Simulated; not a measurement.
# VHg2, r2SCANh: a self-consistent calculation at fixed positions

Program: an electronic-structure code (development build), plane waves with its own PAW datasets. The cell is a known structure type with other elements put in, at an estimated volume. It was generated, and needn't be a real material.

## Input

Lengths are in Å, energies in eV and positions fractional. Keys for the starting density, mixing and convergence are left out.

```yaml
crystal:
  lattice:
    - [4.608705, 0.0, 0.0]
    - [0.0, 4.608705, 0.0]
    - [0.0, 0.0, 3.036014]
  atoms:
    - { symbol: V, position: [0.0, 0.0, 0.0], spin: 2.0 }
    - { symbol: Hg, position: [0.0, 0.5, 0.5] }
    - { symbol: Hg, position: [0.5, 0.0, 0.5] }
kpoints:
  mp_grid: { grid: [2, 2, 4], shift: [0, 0, 0] }
magnetization:
  spin_polarized: true
scf:
  occupations: { method: fermi_dirac, width: 0.0843 }
hamiltonian:
  pseudopotentials: { kind: paw }
  xc: r2scanh
basis:
  ecutwfc: 500
```

## Result

The hybrid ran on the mesh above. Its free energy and density were then corrected to a 4×4×6 mesh, by adding the change that an r2SCAN run showed between the two meshes.

- Free energy: -30569.1993 eV per cell, -10189.7331 eV per atom (its zero depends on the PAW datasets)
- Valence electrons: 53
- k-points at the start of the run: 9
- Spin: collinear
- Total spin moment of the cell: about 3.1 μB

Electrons near each atom are the smooth valence density's integral over a sphere (radii in Å: V 1.40, Hg 1.40). The spheres may overlap, only waves up to 11 Å⁻¹ are summed, and the values aren't ionic charges. The spin moments are the program's own, from other spheres that don't overlap.

| Atom | Electrons | Spin moment, μB |
|---|---|---|
| V 1 | 12.09 | 2.47 |
| Hg 2 | 18.73 | 0.05 |
| Hg 3 | 18.73 | 0.05 |

Long-wave Fourier components of the smooth valence density, as its integral over the cell times exp(-iG·r), in electrons:

| h k l | d, Å | Re | Im |
|---|---|---|---|
| 0 1 0 | 4.609 | 10.5 | 0.00 |
| 1 0 0 | 4.609 | 10.5 | 0.00 |
| 1 1 0 | 3.259 | -17.8 | 0.00 |
| 1 -1 0 | 3.259 | -17.8 | 0.00 |
| 0 0 1 | 3.036 | -16.9 | 0.00 |
| 0 1 1 | 2.535 | 7.25 | 0.00 |
| 0 1 -1 | 2.535 | 7.25 | 0.00 |
| 1 0 1 | 2.535 | 7.25 | 0.00 |
| 1 0 -1 | 2.535 | 7.25 | 0.00 |
| 0 2 0 | 2.304 | 25.7 | 0.00 |
| 2 0 0 | 2.304 | 25.7 | 0.00 |
| 1 1 1 | 2.221 | 24.5 | 0.00 |
| 1 1 -1 | 2.221 | 24.5 | 0.00 |
| 1 -1 1 | 2.221 | 24.5 | 0.00 |

This state isn't known to be the ground state.
